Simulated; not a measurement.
# Ag2, a composed functional: a self-consistent calculation at fixed positions

Program: an electronic-structure code (development build), plane waves with its own PAW datasets. The cell is a known structure type with other elements put in, then strained and with its atoms displaced. It was generated, and needn't be a real material.

## Input

Lengths are in Å, energies in eV and positions fractional. Keys for the starting density, mixing and convergence are left out.

```yaml
crystal:
  lattice:
    - [4.665747, 0.732378, 2.016272]
    - [-1.622058, 0.974315, 2.063412]
    - [0.054655, -1.710577, 1.999167]
  atoms:
    - { symbol: Ag, position: [0.960902, 0.912741, 0.071295] }
    - { symbol: Ag, position: [0.523291, 0.519445, 0.992996] }
kpoints:
  mp_grid: { grid: [4, 7, 7], shift: [0.5, 0.0, 0.0] }
magnetization:
  spin_polarized: false
scf:
  occupations: { method: cold, width: 0.212 }
  lower_state_search: "off"
hamiltonian:
  pseudopotentials: { kind: paw }
  xc: { exchange: slater, correlation: vwn5 }
basis:
  ecutwfc: 420
```

## Result

- Free energy: -14916.5930 eV per cell, -7458.2965 eV per atom (its zero depends on the PAW datasets)
- Energy extrapolated to zero smearing: -14916.5922 eV per cell
- Valence electrons: 38
- k-points at the start of the run: 98
- Spin: not polarised

Electrons near each atom are the smooth valence density's integral over a sphere (radii in Å: Ag 1.40). The spheres may overlap, only waves up to 11 Å⁻¹ are summed, and the values aren't ionic charges.

| Atom | Electrons |
|---|---|
| Ag 1 | 18.30 |
| Ag 2 | 18.30 |

Long-wave Fourier components of the smooth valence density, as its integral over the cell times exp(-iG·r), in electrons:

| h k l | d, Å | Re | Im |
|---|---|---|---|
| 1 0 0 | 4.802 | -0.31 | 6.23 |
| 1 -1 0 | 2.566 | 21.6 | -3.56 |
| 0 1 0 | 2.544 | -1.53 | 7.08 |
| 1 0 1 | 2.445 | -0.16 | -1.02 |
| 2 0 0 | 2.401 | 19.0 | 1.90 |
| 0 0 1 | 2.372 | 19.4 | -3.98 |
| 0 1 1 | 2.202 | -0.02 | 1.68 |
| 2 -1 0 | 2.059 | 0.12 | 1.02 |
| 1 1 1 | 2.033 | 16.3 | 0.99 |
| 2 0 1 | 2.026 | 16.7 | -1.72 |
| 1 1 0 | 2.025 | 14.1 | 3.79 |
| 1 -1 -1 | 1.971 | 16.2 | 0.63 |
| 1 0 -1 | 1.908 | -1.67 | 6.49 |
| 2 1 1 | 1.657 | -0.63 | 5.68 |

This state isn't known to be the ground state.
